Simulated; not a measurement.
# Cu3Sn, HSE06: a self-consistent calculation at fixed positions

Program: an electronic-structure code (development build), plane waves with its own PAW datasets. The cell is a known structure type with other elements put in, then strained and with its atoms displaced. It was generated, and needn't be a real material.

## Input

Lengths are in Å, energies in eV and positions fractional. Keys for the starting density, mixing and convergence are left out.

```yaml
crystal:
  lattice:
    - [-0.0832, 3.059544, 3.030485]
    - [3.085813, -0.134592, 3.081877]
    - [3.049634, 3.074757, -0.098413]
  atoms:
    - { symbol: Cu, position: [0.531925, 0.47029, 0.426956], spin: 1.0 }
    - { symbol: Sn, position: [0.982421, 0.946315, 0.046672], spin: 0.0 }
    - { symbol: Cu, position: [0.239283, 0.263796, 0.251285], spin: 1.0 }
    - { symbol: Cu, position: [0.810568, 0.726587, 0.768052], spin: 1.0 }
kpoints:
  mp_grid: { grid: [3, 3, 3], shift: [0, 0, 0] }
magnetization:
  spin_polarized: true
scf:
  occupations: { method: fermi_dirac, width: 0.1132 }
hamiltonian:
  pseudopotentials: { kind: paw }
  xc: hse06
basis:
  ecutwfc: 420
```

## Result

The hybrid ran on the mesh above. Its free energy and density were then corrected to a 5×5×5 mesh, by adding the change that a PBE run showed between the two meshes.

- Free energy: -25900.2860 eV per cell, -6475.0715 eV per atom (its zero depends on the PAW datasets)
- Valence electrons: 71
- k-points at the start of the run: 14
- Spin: collinear, with every site's spin moment under 0.01 μB

Electrons near each atom are the smooth valence density's integral over a sphere (radii in Å: Cu 1.40, Sn 1.40). The spheres may overlap, only waves up to 11 Å⁻¹ are summed, and the values aren't ionic charges.

| Atom | Electrons |
|---|---|
| Cu 1 | 18.56 |
| Sn 2 | 12.41 |
| Cu 3 | 18.65 |
| Cu 4 | 18.70 |

Long-wave Fourier components of the smooth valence density, as its integral over the cell times exp(-iG·r), in electrons:

| h k l | d, Å | Re | Im |
|---|---|---|---|
| 0 1 0 | 3.682 | -10.3 | 0.10 |
| 0 0 1 | 3.627 | -3.42 | -9.84 |
| 1 0 0 | 3.603 | 0.85 | 3.08 |
| 1 1 1 | 3.477 | -9.83 | -4.36 |
| 1 0 1 | 3.130 | -5.27 | 8.50 |
| 0 1 1 | 3.107 | -9.39 | 10.3 |
| 1 1 0 | 3.102 | -6.86 | 7.19 |
| 0 1 -1 | 2.259 | 41.4 | 2.40 |
| 1 -1 0 | 2.249 | 40.4 | -10.4 |
| 1 0 -1 | 2.214 | 39.3 | -7.55 |
| 1 2 1 | 2.178 | 38.9 | 6.10 |
| 1 1 2 | 2.164 | 36.1 | 2.94 |
| 2 1 1 | 2.152 | 38.3 | -3.13 |
| 1 -1 1 | 1.928 | 1.49 | -5.34 |

This state isn't known to be the ground state.
